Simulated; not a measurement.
# Fe8As4, PBE: a self-consistent calculation at fixed positions

Program: an electronic-structure code (development build), plane waves with its own PAW datasets. The cell is a known structure type with other elements put in, then strained and with its atoms displaced. It was generated, and needn't be a real material.

## Input

Lengths are in Å, energies in eV and positions fractional. Keys for the starting density, mixing and convergence are left out.

```yaml
crystal:
  lattice:
    - [7.085541, -0.230741, -0.102755]
    - [-0.197093, 5.877484, -0.156392]
    - [-0.054489, -0.09709, 3.489372]
  atoms:
    - { symbol: Fe, position: [0.330879, 0.987761, 0.230071] }
    - { symbol: Fe, position: [0.659835, 0.032558, 0.730432] }
    - { symbol: Fe, position: [0.832764, 0.541536, 0.745689] }
    - { symbol: Fe, position: [0.179259, 0.455921, 0.25142] }
    - { symbol: As, position: [0.913861, 0.249136, 0.205779] }
    - { symbol: As, position: [0.089676, 0.760557, 0.745849] }
    - { symbol: As, position: [0.411879, 0.256082, 0.76442] }
    - { symbol: As, position: [0.575808, 0.765103, 0.250262] }
    - { symbol: Fe, position: [0.929072, 0.861625, 0.227125] }
    - { symbol: Fe, position: [0.082652, 0.132539, 0.744517] }
    - { symbol: Fe, position: [0.445057, 0.637178, 0.766383] }
    - { symbol: Fe, position: [0.574998, 0.358262, 0.284769] }
kpoints:
  mp_grid: { grid: [3, 3, 5], shift: [0.0, 0.5, 0.0] }
magnetization:
  spin_polarized: false
scf:
  occupations: { method: fermi_dirac }
  lower_state_search: "off"
hamiltonian:
  pseudopotentials: { kind: paw }
  xc: pbe
basis:
  ecutwfc: 420
```

## Result

- Free energy: -55264.4232 eV per cell, -4605.3686 eV per atom (its zero depends on the PAW datasets)
- Energy extrapolated to zero smearing: -55264.0711 eV per cell
- Valence electrons: 188
- k-points at the start of the run: 23
- Spin: not polarised

Electrons near each atom are the smooth valence density's integral over a sphere (radii in Å: Fe 1.40, As 1.40). The spheres may overlap, only waves up to 11 Å⁻¹ are summed, and the values aren't ionic charges.

| Atom | Electrons |
|---|---|
| Fe 1 | 16.02 |
| Fe 2 | 15.99 |
| Fe 3 | 15.92 |
| Fe 4 | 15.90 |
| As 5 | 14.91 |
| As 6 | 15.03 |
| As 7 | 15.16 |
| As 8 | 15.24 |
| Fe 9 | 16.49 |
| Fe 10 | 16.58 |
| Fe 11 | 16.76 |
| Fe 12 | 16.49 |

Long-wave Fourier components of the smooth valence density, as its integral over the cell times exp(-iG·r), in electrons:

| h k l | d, Å | Re | Im |
|---|---|---|---|
| 1 0 0 | 7.071 | -2.87 | -1.40 |
| 0 1 0 | 5.861 | 2.97 | -2.05 |
| 1 -1 0 | 4.670 | 9.78 | -2.38 |
| 1 1 0 | 4.370 | 2.51 | -0.60 |
| 2 0 0 | 3.535 | 26.7 | -2.19 |
| 0 0 1 | 3.484 | 3.24 | 0.75 |
| 1 0 -1 | 3.167 | 3.59 | -2.01 |
| 2 -1 0 | 3.122 | 0.78 | -7.73 |
| 1 0 1 | 3.086 | 3.56 | -2.48 |
| 0 1 -1 | 3.071 | 4.91 | 1.80 |
| 2 1 0 | 2.941 | 1.11 | 1.66 |
| 0 2 0 | 2.930 | -5.28 | 1.12 |
| 0 1 1 | 2.924 | -0.84 | -0.15 |
| 1 -1 1 | 2.824 | 9.71 | 4.06 |

This state isn't known to be the ground state.
